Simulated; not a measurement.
# Pr2Ir4, r2SCAN: a self-consistent calculation at fixed positions

Program: an electronic-structure code (development build), plane waves with its own PAW datasets. The cell is strained, with displaced atoms. It was generated, and needn't be a real material.

## Input

Lengths are in Å, energies in eV and positions fractional. Keys for the starting density, mixing and convergence are left out.

```yaml
crystal:
  lattice:
    - [-0.023404, 3.86111, 3.837826]
    - [3.818167, -0.013444, 3.827865]
    - [3.820384, 3.853366, -0.015661]
  atoms:
    - { symbol: Pr, position: [0.991317, 0.957115, 0.024947], spin: 2.0 }
    - { symbol: Pr, position: [0.228046, 0.200153, 0.297126], spin: 2.0 }
    - { symbol: Ir, position: [0.605628, 0.616114, 0.635168], spin: 1.0 }
    - { symbol: Ir, position: [0.129475, 0.639515, 0.627356], spin: 1.0 }
    - { symbol: Ir, position: [0.6626, 0.556182, 0.115797], spin: 1.0 }
    - { symbol: Ir, position: [0.649912, 0.095984, 0.627617], spin: 1.0 }
kpoints:
  mp_grid: { grid: [4, 4, 4], shift: [0.0, 0.0, 0.0] }
magnetization:
  spin_polarized: true
scf:
  occupations: { method: fermi_dirac }
hamiltonian:
  pseudopotentials: { kind: paw }
  xc: r2scan
basis:
  ecutwfc: 500
```

## Result

- Free energy: -61696.6398 eV per cell, -10282.7733 eV per atom (its zero depends on the PAW datasets)
- Energy extrapolated to zero smearing: -61696.5621 eV per cell
- Valence electrons: 94
- k-points at the start of the run: 36
- Spin: collinear
- Total spin moment of the cell: about 4.0 μB

Electrons near each atom are the smooth valence density's integral over a sphere (radii in Å: Pr 1.40, Ir 1.40). The spheres may overlap, only waves up to 11 Å⁻¹ are summed, and the values aren't ionic charges. The spin moments are the program's own, from other spheres that don't overlap.

| Atom | Electrons | Spin moment, μB |
|---|---|---|
| Pr 1 | 10.56 | 2.05 |
| Pr 2 | 10.58 | 2.02 |
| Ir 3 | 16.12 | -0.10 |
| Ir 4 | 16.17 | -0.11 |
| Ir 5 | 16.09 | -0.09 |
| Ir 6 | 16.13 | -0.10 |

Long-wave Fourier components of the smooth valence density, as the integral over the cell of the density times exp(-iG·r), in electrons:

| h k l | d, Å | Re | Im |
|---|---|---|---|
| 1 0 0 | 4.456 | -6.27 | 12.5 |
| 0 0 1 | 4.444 | -11.3 | 10.6 |
| 0 1 0 | 4.440 | -8.91 | 10.2 |
| 1 1 1 | 4.420 | -11.1 | -8.59 |
| 1 0 1 | 3.864 | 1.36 | 0.41 |
| 1 1 0 | 3.841 | 6.06 | -0.56 |
| 0 1 1 | 3.831 | -9.20 | -0.82 |
| 1 -1 0 | 2.728 | 7.88 | -4.42 |
| 0 1 -1 | 2.726 | 8.88 | 0.02 |
| 2 1 1 | 2.722 | 9.42 | 0.65 |
| 1 0 -1 | 2.721 | 9.06 | 6.22 |
| 1 1 2 | 2.713 | 9.71 | -5.26 |
| 1 2 1 | 2.703 | 6.44 | 4.60 |
| 2 0 1 | 2.331 | 13.2 | 14.9 |

This state isn't known to be the ground state. An open f shell has many self-consistent states, and a run often ends in a higher one.
